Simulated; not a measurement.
# Pd5NiSe, PBE: a self-consistent calculation at fixed positions

Program: an electronic-structure code (development build), plane waves with its own PAW datasets. The cell is a known structure type with other elements put in, then strained and with its atoms displaced. It was generated, and needn't be a real material.

## Input

Lengths are in Å, energies in eV and positions fractional. Keys for the starting density, mixing and convergence are left out.

```yaml
crystal:
  lattice:
    - [3.87169, -0.025301, 0.032084]
    - [-0.025301, 3.899154, 0.029266]
    - [0.056351, 0.051402, 6.925159]
  atoms:
    - { symbol: Pd, position: [0.49501, 0.022563, 0.725722] }
    - { symbol: Pd, position: [0.002328, 0.496211, 0.732664] }
    - { symbol: Pd, position: [0.512038, 0.000823, 0.275623] }
    - { symbol: Pd, position: [0.004567, 0.48971, 0.288788] }
    - { symbol: Pd, position: [0.993096, 0.983548, 0.999696] }
    - { symbol: Ni, position: [0.492005, 0.480666, 0.004546] }
    - { symbol: Se, position: [0.007704, 0.008123, 0.492136] }
kpoints:
  mp_grid: { grid: [5, 5, 3], shift: [0.5, 0.5, 0.5] }
magnetization:
  spin_polarized: false
scf:
  occupations: { method: fermi_dirac }
  lower_state_search: "off"
hamiltonian:
  pseudopotentials: { kind: paw }
  xc: pbe
basis:
  ecutwfc: 420
```

## Result

- Free energy: -46173.0947 eV per cell, -6596.1564 eV per atom (its zero depends on the PAW datasets)
- Energy extrapolated to zero smearing: -46172.9530 eV per cell
- Valence electrons: 124
- k-points at the start of the run: 38
- Spin: not polarised

Electrons near each atom are the smooth valence density's integral over a sphere (radii in Å: Pd 1.40, Ni 1.38, Se 1.40). The spheres may overlap, only waves up to 11 Å⁻¹ are summed, and the values aren't ionic charges.

| Atom | Electrons |
|---|---|
| Pd 1 | 17.45 |
| Pd 2 | 17.46 |
| Pd 3 | 17.52 |
| Pd 4 | 17.52 |
| Pd 5 | 17.37 |
| Ni 6 | 17.49 |
| Se 7 | 15.58 |

Long-wave Fourier components of the smooth valence density, as its integral over the cell times exp(-iG·r), in electrons:

| h k l | d, Å | Re | Im |
|---|---|---|---|
| 0 0 1 | 6.924 | 7.94 | -0.75 |
| 0 1 0 | 3.899 | 10.9 | -4.29 |
| 1 0 0 | 3.871 | 11.0 | -0.75 |
| 0 0 2 | 3.462 | -9.43 | 3.85 |
| 0 1 1 | 3.419 | -11.5 | 0.11 |
| 1 0 1 | 3.403 | -12.5 | 0.53 |
| 0 1 -1 | 3.375 | -13.7 | 1.25 |
| 1 0 -1 | 3.355 | -14.7 | 0.28 |
| 1 -1 0 | 2.765 | -9.13 | -1.22 |
| 1 1 0 | 2.729 | -9.37 | 4.33 |
| 0 1 2 | 2.608 | 6.91 | 0.64 |
| 1 0 2 | 2.602 | 7.60 | 3.48 |
| 0 1 -2 | 2.569 | 7.16 | 1.94 |
| 1 -1 1 | 2.569 | 22.5 | -2.62 |

This state isn't known to be the ground state.
